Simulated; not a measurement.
# Sr2F12B2, r2SCAN: a self-consistent calculation at fixed positions

Program: an electronic-structure code (development build), plane waves with its own PAW datasets. The cell is a known structure type with other elements put in, then strained and with its atoms displaced. It was generated, and needn't be a real material.

## Input

Lengths are in Å, energies in eV and positions fractional. Keys for the starting density, mixing and convergence are left out.

```yaml
crystal:
  lattice:
    - [4.983395, 0.01385, 0.027517]
    - [0.01385, 5.027971, -0.003629]
    - [0.047322, -0.006241, 8.650927]
  atoms:
    - { symbol: Sr, position: [0.006398, 0.012878, 0.015397] }
    - { symbol: Sr, position: [0.015268, 0.021493, 0.508675] }
    - { symbol: F, position: [0.162812, 0.207992, 0.259564] }
    - { symbol: F, position: [0.808141, 0.211802, 0.738387] }
    - { symbol: F, position: [0.804917, 0.771717, 0.241612] }
    - { symbol: F, position: [0.157705, 0.840387, 0.736646] }
    - { symbol: F, position: [0.852313, 0.801359, 0.732155] }
    - { symbol: F, position: [0.154875, 0.830938, 0.262582] }
    - { symbol: F, position: [0.226601, 0.207381, 0.743842] }
    - { symbol: F, position: [0.798466, 0.23376, 0.252859] }
    - { symbol: F, position: [0.986485, 0.479409, 0.495239] }
    - { symbol: F, position: [0.480123, 0.988551, 0.024214] }
    - { symbol: F, position: [0.484751, 0.503622, 0.02514] }
    - { symbol: F, position: [0.549251, 0.538327, 0.501983] }
    - { symbol: B, position: [0.475799, 0.505136, 0.223794] }
    - { symbol: B, position: [0.470783, 0.52245, 0.756191] }
kpoints:
  mp_grid: { grid: [4, 4, 2], shift: [0.5, 0.5, 0.5] }
magnetization:
  spin_polarized: false
scf:
  occupations: { method: fermi_dirac }
  lower_state_search: "off"
hamiltonian:
  pseudopotentials: { kind: paw }
  xc: r2scan
basis:
  ecutwfc: 500
```

## Result

- Free energy: -17124.9246 eV per cell, -1070.3078 eV per atom (its zero depends on the PAW datasets)
- Energy extrapolated to zero smearing: -17124.7633 eV per cell
- Valence electrons: 110
- k-points at the start of the run: 16
- Spin: not polarised

Electrons near each atom are the smooth valence density's integral over a sphere (radii in Å: Sr 1.40, F 0.96, B 1.15). The spheres may overlap, only waves up to 11 Å⁻¹ are summed, and the values aren't ionic charges.

| Atom | Electrons |
|---|---|
| Sr 1 | 8.01 |
| Sr 2 | 8.12 |
| F 3 | 6.61 |
| F 4 | 6.63 |
| F 5 | 6.58 |
| F 6 | 6.67 |
| F 7 | 6.63 |
| F 8 | 6.62 |
| F 9 | 6.62 |
| F 10 | 6.60 |
| F 11 | 6.61 |
| F 12 | 6.67 |
| F 13 | 6.63 |
| F 14 | 6.52 |
| B 15 | 1.80 |
| B 16 | 1.68 |

Long-wave Fourier components of the smooth valence density, as its integral over the cell times exp(-iG·r), in electrons:

| h k l | d, Å | Re | Im |
|---|---|---|---|
| 0 0 1 | 8.650 | -2.54 | -2.66 |
| 0 1 0 | 5.028 | 12.8 | -1.73 |
| 1 0 0 | 4.983 | 19.4 | 0.50 |
| 0 1 -1 | 4.350 | 11.0 | -1.82 |
| 0 1 1 | 4.344 | 11.9 | 2.27 |
| 1 0 1 | 4.339 | -12.8 | -2.06 |
| 0 0 2 | 4.325 | -15.1 | -8.47 |
| 1 0 -1 | 4.298 | -16.3 | -3.68 |
| 1 1 0 | 3.549 | 17.8 | -7.37 |
| 1 -1 0 | 3.530 | 20.4 | -5.53 |
| 1 1 1 | 3.291 | -3.62 | 4.66 |
| 1 0 2 | 3.284 | -15.3 | 1.56 |
| 0 1 -2 | 3.281 | -13.4 | 3.76 |
| 1 -1 1 | 3.278 | 1.78 | 1.88 |

This state isn't known to be the ground state.
